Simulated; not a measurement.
# YbHf2, a composed functional: a self-consistent calculation at fixed positions

Program: an electronic-structure code (development build), plane waves with its own PAW datasets. The cell is a known structure type with other elements put in, at an estimated volume. It was generated, and needn't be a real material.

## Input

Lengths are in Å, energies in eV and positions fractional. Keys for the starting density, mixing and convergence are left out.

```yaml
crystal:
  lattice:
    - [0.0, 3.19589485, 3.19589485]
    - [3.19589485, 0.0, 3.19589485]
    - [3.19589485, 3.19589485, 0.0]
  atoms:
    - { symbol: Yb, position: [0.0, 0.0, 0.0], spin: 1.0 }
    - { symbol: Hf, position: [0.25, 0.25, 0.25], spin: 0.0 }
    - { symbol: Hf, position: [0.75, 0.75, 0.75], spin: 0.0 }
kpoints:
  mp_grid: { grid: [5, 5, 5], shift: [0, 0, 0] }
magnetization:
  spin_polarized: true
scf:
  occupations: { method: gaussian, width: 0.0369 }
hamiltonian:
  pseudopotentials: { kind: paw }
  xc: { preset: r2scan0, exx: 0.116 }
basis:
  ecutwfc: 500
```

## Result

- Free energy: -45259.8631 eV per cell, -15086.6210 eV per atom (its zero depends on the PAW datasets)
- Energy extrapolated to zero smearing: -45259.8626 eV per cell
- Valence electrons: 76
- k-points at the start of the run: 10
- Spin: collinear
- Total spin moment of the cell: about 0.7 μB

Electrons near each atom are the smooth valence density's integral over a sphere (radii in Å: Yb 1.40, Hf 1.40). The spheres may overlap, only waves up to 11 Å⁻¹ are summed, and the values aren't ionic charges. The spin moments are the program's own, from other spheres that don't overlap.

| Atom | Electrons | Spin moment, μB |
|---|---|---|
| Yb 1 | 22.84 | 0.13 |
| Hf 2 | 24.18 | 0.13 |
| Hf 3 | 24.18 | 0.13 |

Long-wave Fourier components of the smooth valence density, as its integral over the cell times exp(-iG·r), in electrons:

| h k l | d, Å | Re | Im |
|---|---|---|---|
| 0 1 0 | 3.690 | 18.3 | 0.00 |
| 1 0 0 | 3.690 | 18.3 | 0.00 |
| 0 0 1 | 3.690 | 18.3 | 0.00 |
| 1 1 1 | 3.690 | 18.3 | 0.00 |
| 0 1 1 | 3.196 | -19.0 | 0.00 |
| 1 0 1 | 3.196 | -19.0 | 0.00 |
| 1 1 0 | 3.196 | -19.0 | 0.00 |
| 1 -1 0 | 2.260 | 41.0 | 0.00 |
| 0 1 -1 | 2.260 | 41.0 | 0.00 |
| 1 0 -1 | 2.260 | 41.0 | 0.00 |
| 1 2 1 | 2.260 | 41.0 | 0.00 |
| 2 1 1 | 2.260 | 41.0 | 0.00 |
| 1 1 2 | 2.260 | 41.0 | 0.00 |
| 1 -1 1 | 1.927 | 11.3 | 0.00 |

This state isn't known to be the ground state.
